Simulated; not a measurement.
# Mn2Na2P2, r2SCAN: a self-consistent calculation at fixed positions

Program: an electronic-structure code (development build), plane waves with its own PAW datasets. The cell is a known structure type with other elements put in, at an estimated volume. It was generated, and needn't be a real material.

## Input

Lengths are in Å, energies in eV and positions fractional. Keys for the starting density, mixing and convergence are left out.

```yaml
crystal:
  lattice:
    - [3.976126, 0.0, 0.0]
    - [0.0, 3.976126, 0.0]
    - [0.0, 0.0, 7.131915]
  atoms:
    - { symbol: Mn, position: [0.0, 0.0, 0.0] }
    - { symbol: Mn, position: [0.5, 0.5, 0.0] }
    - { symbol: Na, position: [0.5, 0.0, 0.644] }
    - { symbol: Na, position: [0.0, 0.5, 0.356] }
    - { symbol: P, position: [0.5, 0.0, 0.188] }
    - { symbol: P, position: [0.0, 0.5, 0.812] }
kpoints:
  mp_grid: { grid: [5, 5, 3], shift: [0.0, 0.0, 0.5] }
magnetization:
  spin_polarized: false
scf:
  occupations: { method: fermi_dirac, width: 0.02 }
  lower_state_search: "off"
hamiltonian:
  pseudopotentials: { kind: paw }
  xc: r2scan
basis:
  ecutwfc: 500
```

## Result

- Free energy: -12304.6499 eV per cell, -2050.7750 eV per atom (its zero depends on the PAW datasets)
- Energy extrapolated to zero smearing: -12304.6453 eV per cell
- Valence electrons: 58
- k-points at the start of the run: 12
- Spin: not polarised

Electrons near each atom are the smooth valence density's integral over a sphere (radii in Å: Mn 1.40, Na 1.40, P 1.39). The spheres may overlap, only waves up to 11 Å⁻¹ are summed, and the values aren't ionic charges.

| Atom | Electrons |
|---|---|
| Mn 1 | 14.64 |
| Mn 2 | 14.64 |
| Na 3 | 8.26 |
| Na 4 | 8.26 |
| P 5 | 4.68 |
| P 6 | 4.68 |

Long-wave Fourier components of the smooth valence density, as its integral over the cell times exp(-iG·r), in electrons:

| h k l | d, Å | Re | Im |
|---|---|---|---|
| 0 0 1 | 7.132 | 20.9 | 0.00 |
| 0 0 2 | 3.566 | 15.8 | 0.00 |
| 0 1 1 | 3.473 | 0.00 | 6.66 |
| 0 1 -1 | 3.473 | 0.00 | -6.66 |
| 1 0 1 | 3.473 | 0.00 | -6.66 |
| 1 0 -1 | 3.473 | 0.00 | 6.66 |
| 1 1 0 | 2.812 | 3.90 | 0.00 |
| 1 -1 0 | 2.812 | 3.90 | 0.00 |
| 0 1 2 | 2.655 | 0.00 | -14.0 |
| 0 1 -2 | 2.655 | 0.00 | 14.0 |
| 1 0 2 | 2.655 | 0.00 | 14.0 |
| 1 0 -2 | 2.655 | 0.00 | -14.0 |
| 1 1 1 | 2.616 | 25.8 | 0.00 |
| 1 1 -1 | 2.616 | 25.8 | 0.00 |

This state isn't known to be the ground state.
